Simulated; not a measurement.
# Sr2InTaO6, a composed functional: a self-consistent calculation at fixed positions

Program: an electronic-structure code (development build), plane waves with its own PAW datasets. The cell matches entry 1544362 of the Crystallography Open Database, at 1.000 times its volume per atom.

## Input

Lengths are in Å, energies in eV and positions fractional. Keys for the starting density, mixing and convergence are left out.

```yaml
crystal:
  lattice:
    - [0.0, 4.106374, 4.106374]
    - [4.106374, 0.0, 4.106374]
    - [4.106374, 4.106374, 0.0]
  atoms:
    - { symbol: Sr, position: [0.25, 0.25, 0.25] }
    - { symbol: Sr, position: [0.75, 0.75, 0.75] }
    - { symbol: In, position: [0.0, 0.0, 0.0] }
    - { symbol: Ta, position: [0.5, 0.5, 0.5] }
    - { symbol: O, position: [0.7451, 0.2549, 0.2549] }
    - { symbol: O, position: [0.2549, 0.7451, 0.2549] }
    - { symbol: O, position: [0.2549, 0.7451, 0.7451] }
    - { symbol: O, position: [0.7451, 0.2549, 0.7451] }
    - { symbol: O, position: [0.2549, 0.2549, 0.7451] }
    - { symbol: O, position: [0.7451, 0.7451, 0.2549] }
kpoints:
  mp_grid: { grid: [4, 4, 4], shift: [0.0, 0.0, 0.0] }
magnetization:
  spin_polarized: false
scf:
  occupations: { method: fermi_dirac }
  lower_state_search: "off"
hamiltonian:
  pseudopotentials: { kind: paw }
  xc: { exchange: r2scan, correlation: pbe }
basis:
  ecutwfc: 500
```

## Result

- Free energy: -26088.9155 eV per cell, -2608.8915 eV per atom (its zero depends on the PAW datasets)
- Energy extrapolated to zero smearing: -26088.9155 eV per cell
- Valence electrons: 82
- k-points at the start of the run: 8
- Spin: not polarised

Electrons near each atom are the smooth valence density's integral over a sphere (radii in Å: Sr 1.40, In 1.40, Ta 1.40, O 0.95). The spheres may overlap, only waves up to 11 Å⁻¹ are summed, and the values aren't ionic charges.

| Atom | Electrons |
|---|---|
| Sr 1 | 7.95 |
| Sr 2 | 7.95 |
| In 3 | 11.90 |
| Ta 4 | 11.68 |
| O 5 | 5.78 |
| O 6 | 5.78 |
| O 7 | 5.78 |
| O 8 | 5.78 |
| O 9 | 5.78 |
| O 10 | 5.78 |

Long-wave Fourier components of the smooth valence density, as the integral over the cell of the density times exp(-iG·r), in electrons:

| h k l | d, Å | Re | Im |
|---|---|---|---|
| 0 0 1 | 4.742 | -0.33 | 0.00 |
| 0 1 0 | 4.742 | -0.33 | 0.00 |
| 1 0 0 | 4.742 | -0.33 | 0.00 |
| 1 1 1 | 4.742 | -0.33 | 0.00 |
| 0 1 1 | 4.106 | 15.9 | 0.00 |
| 1 0 1 | 4.106 | 15.9 | 0.00 |
| 1 1 0 | 4.106 | 15.9 | 0.00 |
| 1 2 1 | 2.904 | 13.4 | 0.00 |
| 2 1 1 | 2.904 | 13.4 | 0.00 |
| 0 1 -1 | 2.904 | 13.4 | 0.00 |
| 1 0 -1 | 2.904 | 13.4 | 0.00 |
| 1 1 2 | 2.904 | 13.4 | 0.00 |
| 1 -1 0 | 2.904 | 13.4 | 0.00 |
| 0 1 2 | 2.476 | 1.58 | 0.00 |

This state isn't known to be the ground state.
